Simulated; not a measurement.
# NiClBa2, PBE: a self-consistent calculation at fixed positions

Program: an electronic-structure code (development build), plane waves with its own PAW datasets. The cell is a known structure type with other elements put in, at an estimated volume. It was generated, and needn't be a real material.

## Input

Lengths are in Å, energies in eV and positions fractional. Keys for the starting density, mixing and convergence are left out.

```yaml
crystal:
  lattice:
    - [2.244707, 3.887942, 0.0]
    - [-2.244707, 3.887942, 0.0]
    - [-2.244707, 1.295978, 7.338557]
  atoms:
    - { symbol: Ni, position: [0.5, 0.0, 0.5] }
    - { symbol: Cl, position: [0.0, 0.0, 0.0] }
    - { symbol: Ba, position: [0.245, 0.51, 0.735] }
    - { symbol: Ba, position: [0.755, 0.49, 0.265] }
kpoints:
  mp_grid: { grid: [5, 5, 3], shift: [0.0, 0.5, 0.5] }
magnetization:
  spin_polarized: false
scf:
  occupations: { method: fermi_dirac }
  lower_state_search: "off"
hamiltonian:
  pseudopotentials: { kind: paw }
  xc: pbe
basis:
  ecutwfc: 420
```

## Result

- Free energy: -18821.7820 eV per cell, -4705.4455 eV per atom (its zero depends on the PAW datasets)
- Energy extrapolated to zero smearing: -18821.7385 eV per cell
- Valence electrons: 45
- k-points at the start of the run: 24
- Spin: not polarised

Electrons near each atom are the smooth valence density's integral over a sphere (radii in Å: Ni 1.38, Cl 1.28, Ba 1.40). The spheres may overlap, only waves up to 11 Å⁻¹ are summed, and the values aren't ionic charges.

| Atom | Electrons |
|---|---|
| Ni 1 | 17.41 |
| Cl 2 | 6.24 |
| Ba 3 | 7.41 |
| Ba 4 | 7.41 |

Long-wave Fourier components of the smooth valence density, as its integral over the cell times exp(-iG·r), in electrons:

| h k l | d, Å | Re | Im |
|---|---|---|---|
| 0 0 1 | 7.339 | -12.6 | 0.00 |
| 1 0 0 | 3.829 | -10.2 | 0.00 |
| 1 1 0 | 3.829 | -10.2 | 0.00 |
| 0 1 1 | 3.829 | -10.2 | 0.00 |
| 0 0 2 | 3.669 | 10.1 | 0.00 |
| 1 0 -1 | 3.666 | 10.1 | 0.00 |
| 1 1 1 | 3.666 | 10.1 | 0.00 |
| 0 1 0 | 3.666 | 10.1 | 0.00 |
| 0 1 2 | 3.176 | 25.4 | 0.00 |
| 1 1 -1 | 3.176 | 25.4 | 0.00 |
| 1 0 1 | 3.176 | 25.4 | 0.00 |
| 1 0 -2 | 2.914 | -9.08 | 0.00 |
| 1 1 2 | 2.914 | -9.08 | 0.00 |
| 0 1 -1 | 2.914 | -9.09 | 0.00 |

This state isn't known to be the ground state.
